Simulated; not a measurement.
# Tb2Pd6, PBE: a self-consistent calculation at fixed positions

Program: an electronic-structure code (development build), plane waves with its own PAW datasets. The cell is a known structure type with other elements put in, then strained and with its atoms displaced. It was generated, and needn't be a real material.

## Input

Lengths are in Å, energies in eV and positions fractional. Keys for the starting density, mixing and convergence are left out.

```yaml
crystal:
  lattice:
    - [5.276939, 0.01041, -0.004701]
    - [0.01041, 5.283166, 0.004881]
    - [-0.004701, 0.004881, 5.265831]
  atoms:
    - { symbol: Tb, position: [0.005959, 0.9867, 0.979752] }
    - { symbol: Tb, position: [0.481924, 0.461995, 0.522149] }
    - { symbol: Pd, position: [0.241908, 0.018233, 0.475417] }
    - { symbol: Pd, position: [0.483953, 0.753831, 0.013183] }
    - { symbol: Pd, position: [0.784815, 0.996885, 0.513907] }
    - { symbol: Pd, position: [0.524568, 0.264879, 0.974522] }
    - { symbol: Pd, position: [0.982917, 0.472057, 0.74031] }
    - { symbol: Pd, position: [0.009141, 0.48311, 0.267338] }
kpoints:
  mp_grid: { grid: [4, 4, 4], shift: [0.5, 0.5, 0.5] }
magnetization:
  spin_polarized: false
scf:
  occupations: { method: fermi_dirac }
  lower_state_search: "off"
hamiltonian:
  pseudopotentials: { kind: paw }
  xc: pbe
basis:
  ecutwfc: 420
```

## Result

- Free energy: -61717.8118 eV per cell, -7714.7265 eV per atom (its zero depends on the PAW datasets)
- Energy extrapolated to zero smearing: -61716.9232 eV per cell
- Valence electrons: 146
- k-points at the start of the run: 32
- Spin: not polarised

Electrons near each atom are the smooth valence density's integral over a sphere (radii in Å: Tb 1.40, Pd 1.40). The spheres may overlap, only waves up to 11 Å⁻¹ are summed, and the values aren't ionic charges.

| Atom | Electrons |
|---|---|
| Tb 1 | 16.99 |
| Tb 2 | 17.04 |
| Pd 3 | 17.37 |
| Pd 4 | 17.24 |
| Pd 5 | 17.33 |
| Pd 6 | 17.32 |
| Pd 7 | 17.35 |
| Pd 8 | 17.28 |

Long-wave Fourier components of the smooth valence density, as its integral over the cell times exp(-iG·r), in electrons:

| h k l | d, Å | Re | Im |
|---|---|---|---|
| 0 1 0 | 5.283 | -0.47 | -8.19 |
| 1 0 0 | 5.277 | 4.40 | -1.13 |
| 0 0 1 | 5.266 | -2.61 | 4.41 |
| 1 1 0 | 3.741 | 5.81 | 0.23 |
| 0 1 1 | 3.733 | 5.17 | 4.91 |
| 1 0 -1 | 3.731 | -0.22 | 2.92 |
| 1 -1 0 | 3.726 | 2.84 | -0.44 |
| 0 1 -1 | 3.726 | -3.32 | 7.16 |
| 1 0 1 | 3.724 | -11.5 | 0.85 |
| 1 1 1 | 3.050 | 1.34 | 0.59 |
| 1 1 -1 | 3.050 | 8.45 | -7.72 |
| 1 -1 -1 | 3.045 | -6.45 | -2.96 |
| 1 -1 1 | 3.038 | -3.32 | 2.80 |
| 0 2 0 | 2.642 | 39.4 | 12.8 |

This state isn't known to be the ground state.
